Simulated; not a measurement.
# N4C2Li4S, a composed functional: a self-consistent calculation at fixed positions

Program: an electronic-structure code (development build), plane waves with its own PAW datasets. The cell is a crystal's, with a point defect. It was generated, and needn't be a real material.

## Input

Lengths are in Å, energies in eV and positions fractional. Keys for the starting density, mixing and convergence are left out.

```yaml
crystal:
  lattice:
    - [-1.92236, 1.93681, 4.568907]
    - [3.843194, 0.010776, -0.005233]
    - [1.943912, 5.757002, -4.537014]
  atoms:
    - { symbol: "N", position: [0.19298, 0.142605, 0.926253] }
    - { symbol: "N", position: [0.709067, 0.130511, 0.42767] }
    - { symbol: "N", position: [0.297927, 0.863307, 0.576773] }
    - { symbol: "N", position: [0.778634, 0.861281, 0.065744] }
    - { symbol: C, position: [0.009489, 0.985199, 0.001986] }
    - { symbol: C, position: [0.491871, 0.988502, 0.502425] }
    - { symbol: Li, position: [0.114607, 0.244895, 0.620643] }
    - { symbol: Li, position: [0.628986, 0.250269, 0.129165] }
    - { symbol: Li, position: [0.383861, 0.773552, 0.877105] }
    - { symbol: Li, position: [0.87224, 0.75436, 0.376222] }
    - { symbol: S, position: [0.290979, 0.465367, 0.238151] }
kpoints:
  mp_grid: { grid: [4, 5, 3], shift: [0.5, 0.0, 0.5] }
magnetization:
  spin_polarized: false
scf:
  occupations: { method: methfessel_paxton, width: 0.2285 }
  lower_state_search: "off"
hamiltonian:
  pseudopotentials: { kind: paw }
  xc: { exchange: r2scan, correlation: pbe }
basis:
  ecutwfc: 500
```

## Result

- Free energy: -3771.8075 eV per cell, -342.8916 eV per atom (its zero depends on the PAW datasets)
- Energy extrapolated to zero smearing: -3771.8003 eV per cell
- Valence electrons: 46
- k-points at the start of the run: 30
- Spin: not polarised

Electrons near each atom are the smooth valence density's integral over a sphere (radii in Å: N 1.02, C 1.06, Li 1.40, S 1.32). The spheres may overlap, only waves up to 11 Å⁻¹ are summed, and the values aren't ionic charges.

| Atom | Electrons |
|---|---|
| N 1 | 5.42 |
| N 2 | 5.13 |
| N 3 | 5.36 |
| N 4 | 5.11 |
| C 5 | 4.99 |
| C 6 | 4.90 |
| Li 7 | 2.93 |
| Li 8 | 3.01 |
| Li 9 | 2.99 |
| Li 10 | 2.95 |
| S 11 | 5.06 |

Long-wave Fourier components of the smooth valence density, as its integral over the cell times exp(-iG·r), in electrons:

| h k l | d, Å | Re | Im |
|---|---|---|---|
| 0 0 1 | 7.067 | 0.47 | -5.04 |
| 1 0 0 | 4.788 | -1.20 | -4.04 |
| 1 0 -1 | 4.558 | -2.36 | -1.41 |
| 1 0 1 | 3.555 | 11.8 | 0.95 |
| 1 -1 -1 | 3.545 | 11.6 | 1.63 |
| 0 1 0 | 3.538 | 12.3 | -0.25 |
| 0 0 2 | 3.534 | 11.3 | -0.50 |
| 0 1 1 | 3.387 | -1.01 | 3.40 |
| 1 -1 0 | 3.375 | 1.34 | 3.52 |
| 1 0 -2 | 3.285 | 1.59 | 2.33 |
| 1 -1 -2 | 2.996 | -0.88 | -2.20 |
| 0 1 -1 | 2.979 | 0.42 | -2.76 |
| 0 1 2 | 2.727 | 11.4 | 1.50 |
| 1 -1 1 | 2.711 | 11.2 | -1.00 |

This state isn't known to be the ground state.
